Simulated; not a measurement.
# Rb4F16Au4, r2SCAN: a self-consistent calculation at fixed positions

Program: an electronic-structure code (development build), plane waves with its own PAW datasets. The cell is a slab in vacuum. It was generated, and needn't be a real material.

## Input

Lengths are in Å, energies in eV and positions fractional. Keys for the starting density, mixing and convergence are left out.

```yaml
crystal:
  lattice:
    - [5.940937, 0.0, 0.0]
    - [2.88238, 6.373254, 0.0]
    - [0.0, 0.0, 26.92435738]
  atoms:
    - { symbol: Rb, position: [0.246114, 0.507159, 0.31569927] }
    - { symbol: Rb, position: [0.00366, 0.980459, 0.52755747] }
    - { symbol: Rb, position: [0.64725, 0.755587, 0.42818202] }
    - { symbol: Rb, position: [0.345643, 0.262261, 0.63838807] }
    - { symbol: F, position: [0.161887, 0.970408, 0.43185239] }
    - { symbol: F, position: [0.93217, 0.532548, 0.63532287] }
    - { symbol: F, position: [0.440493, 0.792699, 0.32959069] }
    - { symbol: F, position: [0.222615, 0.246131, 0.52678672] }
    - { symbol: F, position: [0.872441, 0.89528, 0.35846728] }
    - { symbol: F, position: [0.668474, 0.354432, 0.55711274] }
    - { symbol: F, position: [0.568502, 0.133456, 0.45738978] }
    - { symbol: F, position: [0.330365, 0.591067, 0.65525855] }
    - { symbol: F, position: [0.426878, 0.498946, 0.42006756] }
    - { symbol: F, position: [0.209125, 0.911546, 0.62361229] }
    - { symbol: F, position: [0.694076, 0.301731, 0.32094531] }
    - { symbol: F, position: [0.44557, 0.735379, 0.506531] }
    - { symbol: F, position: [0.048445, 0.63428, 0.48109236] }
    - { symbol: F, position: [0.795385, 0.117766, 0.68430073] }
    - { symbol: F, position: [0.957537, 0.408097, 0.39225057] }
    - { symbol: F, position: [0.737512, 0.842657, 0.58359985] }
    - { symbol: Au, position: [0.890831, 0.150192, 0.35831951] }
    - { symbol: Au, position: [0.705506, 0.582322, 0.57157294] }
    - { symbol: Au, position: [0.254514, 0.398546, 0.47678861] }
    - { symbol: Au, position: [0.115066, 0.809714, 0.67378267] }
kpoints:
  mp_grid: { grid: [4, 3, 1], shift: [0.0, 0.5, 0.0] }
magnetization:
  spin_polarized: false
scf:
  occupations: { method: fermi_dirac }
  lower_state_search: "off"
hamiltonian:
  pseudopotentials: { kind: paw }
  xc: r2scan
efield:
  axis: 3
  dipole_correction: true
  amplitude: 0.042
basis:
  ecutwfc: 500
```

## Result

- Free energy: -78702.4285 eV per cell, -3279.2679 eV per atom (its zero depends on the PAW datasets)
- Energy extrapolated to zero smearing: -78702.2764 eV per cell
- Valence electrons: 224
- k-points at the start of the run: 7
- Spin: not polarised

Electrons near each atom are the smooth valence density's integral over a sphere (radii in Å: Rb 1.40, F 0.96, Au 1.40). The spheres may overlap, only waves up to 11 Å⁻¹ are summed, and the values aren't ionic charges.

| Atom | Electrons |
|---|---|
| Rb 1 | 7.47 |
| Rb 2 | 7.52 |
| Rb 3 | 7.56 |
| Rb 4 | 7.54 |
| F 5 | 6.60 |
| F 6 | 6.66 |
| F 7 | 6.58 |
| F 8 | 6.83 |
| F 9 | 6.75 |
| F 10 | 6.87 |
| F 11 | 6.68 |
| F 12 | 7.10 |
| F 13 | 6.65 |
| F 14 | 6.87 |
| F 15 | 7.17 |
| F 16 | 6.61 |
| F 17 | 7.11 |
| F 18 | 6.64 |
| F 19 | 6.64 |
| F 20 | 6.73 |
| Au 21 | 19.06 |
| Au 22 | 18.26 |
| Au 23 | 19.25 |
| Au 24 | 19.20 |

Long-wave Fourier components of the smooth valence density, as its integral over the cell times exp(-iG·r), in electrons:

| h k l | d, Å | Re | Im |
|---|---|---|---|
| 0 0 1 | 26.924 | -167 | 2.34 |
| 0 0 2 | 13.462 | 48.0 | -1.98 |
| 0 0 3 | 8.975 | 35.9 | -1.01 |
| 0 0 4 | 6.731 | -35.0 | 3.88 |
| 0 1 0 | 6.373 | -15.0 | 7.78 |
| 0 1 1 | 6.202 | -5.14 | -4.44 |
| 0 1 -1 | 6.202 | 38.1 | -3.89 |
| 0 1 2 | 5.760 | 6.93 | 3.72 |
| 0 1 -2 | 5.760 | -44.4 | -10.1 |
| 1 0 0 | 5.413 | 15.9 | -4.83 |
| 0 0 5 | 5.385 | -14.0 | -4.19 |
| 1 1 0 | 5.356 | 28.7 | 9.24 |
| 1 0 1 | 5.307 | 3.35 | 8.68 |
| 1 0 -1 | 5.307 | -17.5 | -0.65 |

This state isn't known to be the ground state.
